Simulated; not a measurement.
# Cu6P2S8, a composed functional: a self-consistent calculation at fixed positions

Program: an electronic-structure code (development build), plane waves with its own PAW datasets. The cell is strained, with displaced atoms. It was generated, and needn't be a real material.

## Input

Lengths are in Å, energies in eV and positions fractional. Keys for the starting density, mixing and convergence are left out.

```yaml
crystal:
  lattice:
    - [7.515559, 0.005372, 0.009957]
    - [0.004676, 6.567763, -9.8e-05]
    - [0.008307, -9.4e-05, 6.275415]
  atoms:
    - { symbol: Cu, position: [0.717037, 0.184463, 0.068588] }
    - { symbol: Cu, position: [0.765126, 0.812143, 0.640775] }
    - { symbol: Cu, position: [0.249613, 0.217213, 0.104846] }
    - { symbol: Cu, position: [0.228902, 0.797599, 0.631329] }
    - { symbol: P, position: [0.998624, 0.309356, 0.615468] }
    - { symbol: P, position: [0.514572, 0.662284, 0.104074] }
    - { symbol: Cu, position: [0.005198, 0.638752, 0.109284] }
    - { symbol: Cu, position: [0.517496, 0.326261, 0.606195] }
    - { symbol: S, position: [0.007112, 0.375457, 0.236739] }
    - { symbol: S, position: [0.480575, 0.728946, 0.747819] }
    - { symbol: S, position: [0.006345, 0.620567, 0.707815] }
    - { symbol: S, position: [0.487709, 0.353959, 0.231402] }
    - { symbol: S, position: [0.728465, 0.813671, 0.21834] }
    - { symbol: S, position: [0.776734, 0.156425, 0.696517] }
    - { symbol: S, position: [0.265911, 0.802737, 0.205174] }
    - { symbol: S, position: [0.203889, 0.212378, 0.670642] }
kpoints:
  mp_grid: { grid: [3, 3, 3], shift: [0.0, 0.5, 0.5] }
magnetization:
  spin_polarized: false
scf:
  occupations: { method: cold, width: 0.0166 }
  lower_state_search: "off"
hamiltonian:
  pseudopotentials: { kind: paw }
  xc: { exchange: r2scan, correlation: pbe }
basis:
  ecutwfc: 500
```

## Result

- Free energy: -48549.2273 eV per cell, -3034.3267 eV per atom (its zero depends on the PAW datasets)
- Energy extrapolated to zero smearing: -48549.2273 eV per cell
- Valence electrons: 172
- k-points at the start of the run: 14
- Spin: not polarised

Electrons near each atom are the smooth valence density's integral over a sphere (radii in Å: Cu 1.40, P 1.39, S 1.32). The spheres may overlap, only waves up to 11 Å⁻¹ are summed, and the values aren't ionic charges.

| Atom | Electrons |
|---|---|
| Cu 1 | 18.36 |
| Cu 2 | 18.63 |
| Cu 3 | 18.54 |
| Cu 4 | 18.81 |
| P 5 | 5.92 |
| P 6 | 4.99 |
| Cu 7 | 19.02 |
| Cu 8 | 18.33 |
| S 9 | 5.78 |
| S 10 | 5.51 |
| S 11 | 5.71 |
| S 12 | 5.56 |
| S 13 | 5.50 |
| S 14 | 5.65 |
| S 15 | 5.38 |
| S 16 | 5.95 |

Long-wave Fourier components of the smooth valence density, as the integral over the cell of the density times exp(-iG·r), in electrons:

| h k l | d, Å | Re | Im |
|---|---|---|---|
| 1 0 0 | 7.516 | 1.81 | 0.10 |
| 0 1 0 | 6.568 | -3.83 | -1.49 |
| 0 0 1 | 6.275 | 4.81 | 7.53 |
| 1 1 0 | 4.949 | -4.83 | 31.5 |
| 1 -1 0 | 4.942 | -6.47 | -18.9 |
| 1 0 1 | 4.823 | 7.76 | -9.27 |
| 1 0 -1 | 4.811 | 19.1 | 11.1 |
| 0 1 -1 | 4.537 | 16.8 | -26.4 |
| 0 1 1 | 4.537 | -19.8 | -10.2 |
| 1 1 1 | 3.889 | -14.9 | 17.0 |
| 1 -1 1 | 3.886 | -14.0 | 9.58 |
| 1 1 -1 | 3.883 | -13.2 | -13.4 |
| 1 -1 -1 | 3.879 | -12.3 | -1.56 |
| 2 0 0 | 3.758 | -24.6 | -12.8 |

This state isn't known to be the ground state.
